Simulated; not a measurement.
# Se4Nd4, r2SCAN +U: a self-consistent calculation at fixed positions

Program: an electronic-structure code (development build), plane waves with its own PAW datasets. The cell is a slab in vacuum. It was generated, and needn't be a real material.

## Input

Lengths are in Å, energies in eV and positions fractional. Keys for the starting density, mixing and convergence are left out.

```yaml
crystal:
  lattice:
    - [4.230914, 0.0, 0.0]
    - [2.073039, -3.657858, 0.0]
    - [0.0, 0.0, 25.544517]
  atoms:
    - { symbol: Se, position: [0.580752, 0.656973, 0.045786] }
    - { symbol: Se, position: [0.78806, 0.98058, 0.146572] }
    - { symbol: Se, position: [0.320881, 0.108891, 0.300714] }
    - { symbol: Se, position: [0.451912, 0.688582, 0.445739] }
    - { symbol: Nd, position: [0.132876, 0.328493, 0.106406], spin: 3.0 }
    - { symbol: Nd, position: [0.627473, 0.633651, 0.226355], spin: 3.0 }
    - { symbol: Nd, position: [0.870399, 0.898542, 0.383776], spin: 3.0 }
    - { symbol: Nd, position: [0.204625, 0.394619, 0.505567], spin: 3.0 }
kpoints:
  mp_grid: { grid: [5, 5, 1], shift: [0.0, 0.5, 0.0] }
magnetization:
  spin_polarized: true
scf:
  occupations: { method: gaussian, width: 0.1312 }
hamiltonian:
  pseudopotentials: { kind: paw }
  xc: r2scan
  hubbard:
    projectors: all-electron-ortho-atomic
    sites: [{ species: Nd, l: f, u_eff: 6.31 }]
basis:
  ecutwfc: 500
```

## Result

- Free energy: -51302.0053 eV per cell, -6412.7507 eV per atom (its zero depends on the PAW datasets)
- Energy extrapolated to zero smearing: -51301.9983 eV per cell
- Valence electrons: 120
- k-points at the start of the run: 13
- Spin: collinear
- Total spin moment of the cell: about 16.0 μB

Electrons near each atom are the smooth valence density's integral over a sphere (radii in Å: Se 1.40, Nd 1.40). The spheres may overlap, only waves up to 11 Å⁻¹ are summed, and the values aren't ionic charges. The spin moments are the program's own, from other spheres that don't overlap.

| Atom | Electrons | Spin moment, μB |
|---|---|---|
| Se 1 | 15.14 | -0.06 |
| Se 2 | 15.49 | -0.05 |
| Se 3 | 15.20 | -0.05 |
| Se 4 | 15.46 | -0.04 |
| Nd 5 | 11.74 | 2.96 |
| Nd 6 | 11.81 | 3.75 |
| Nd 7 | 11.78 | 3.79 |
| Nd 8 | 11.85 | 3.82 |

Long-wave Fourier components of the smooth valence density, as the integral over the cell of the density times exp(-iG·r), in electrons:

| h k l | d, Å | Re | Im |
|---|---|---|---|
| 0 0 1 | 25.544 | -6.22 | -68.5 |
| 0 0 2 | 12.772 | 13.7 | -8.80 |
| 0 0 3 | 8.515 | -15.4 | -30.3 |
| 0 0 4 | 6.386 | 0.38 | -3.26 |
| 0 0 5 | 5.109 | -16.1 | -12.2 |
| 0 0 6 | 4.257 | 0.38 | 9.22 |
| 1 0 0 | 3.681 | -17.2 | 1.34 |
| 0 1 0 | 3.658 | 1.24 | 14.3 |
| 0 0 7 | 3.649 | 6.73 | -7.12 |
| 1 1 0 | 3.644 | -15.0 | -11.9 |
| 1 0 1 | 3.643 | 6.94 | 27.9 |
| 1 0 -1 | 3.643 | -4.95 | 11.1 |
| 0 1 1 | 3.621 | 5.65 | -12.9 |
| 0 1 -1 | 3.621 | -5.77 | 11.3 |

This state isn't known to be the ground state. An open f shell has many self-consistent states, and a run often ends in a higher one.
